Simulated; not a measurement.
# PtSe2, r2SCAN: a self-consistent calculation at fixed positions

Program: an electronic-structure code (development build), plane waves with its own PAW datasets. The cell is strained, with displaced atoms. It was generated, and needn't be a real material.

## Input

Lengths are in Å, energies in eV and positions fractional. Keys for the starting density, mixing and convergence are left out.

```yaml
crystal:
  lattice:
    - [3.748945, 0.016534, -0.020334]
    - [-1.860153, 3.220409, -0.005023]
    - [-0.02764, -0.023842, 5.041294]
  atoms:
    - { symbol: Pt, position: [0.013593, 0.987877, 0.995436] }
    - { symbol: Se, position: [0.309564, 0.684058, 0.267867] }
    - { symbol: Se, position: [0.729284, 0.371948, 0.830843] }
kpoints:
  mp_grid: { grid: [6, 6, 4], shift: [0.0, 0.5, 0.5] }
magnetization:
  spin_polarized: false
scf:
  occupations: { method: fermi_dirac }
  lower_state_search: "off"
hamiltonian:
  pseudopotentials: { kind: paw }
  xc: r2scan
basis:
  ecutwfc: 500
```

## Result

- Free energy: -23492.5497 eV per cell, -7830.8499 eV per atom (its zero depends on the PAW datasets)
- Energy extrapolated to zero smearing: -23492.5324 eV per cell
- Valence electrons: 50
- k-points at the start of the run: 72
- Spin: not polarised

Electrons near each atom are the smooth valence density's integral over a sphere (radii in Å: Pt 1.40, Se 1.40). The spheres may overlap, only waves up to 11 Å⁻¹ are summed, and the values aren't ionic charges.

| Atom | Electrons |
|---|---|
| Pt 1 | 17.59 |
| Se 2 | 15.12 |
| Se 3 | 15.70 |

Long-wave Fourier components of the smooth valence density, as its integral over the cell times exp(-iG·r), in electrons:

| h k l | d, Å | Re | Im |
|---|---|---|---|
| 0 0 1 | 5.041 | 19.8 | -1.22 |
| 1 0 0 | 3.254 | 5.93 | -0.28 |
| 1 -1 0 | 3.230 | -3.66 | -2.68 |
| 0 1 0 | 3.228 | -0.89 | 3.08 |
| 1 0 -1 | 2.752 | 28.0 | 2.28 |
| 0 1 -1 | 2.730 | -8.79 | -1.99 |
| 1 -1 -1 | 2.725 | -6.76 | -8.11 |
| 1 0 1 | 2.717 | -8.63 | 7.93 |
| 1 -1 1 | 2.714 | 21.6 | -4.36 |
| 0 1 1 | 2.707 | 22.4 | -5.58 |
| 0 0 2 | 2.521 | -5.40 | 10.7 |
| 1 0 -2 | 2.006 | 14.6 | 3.56 |
| 0 1 -2 | 1.996 | 9.04 | 1.41 |
| 1 -1 -2 | 1.992 | 10.1 | 1.76 |

This state isn't known to be the ground state.
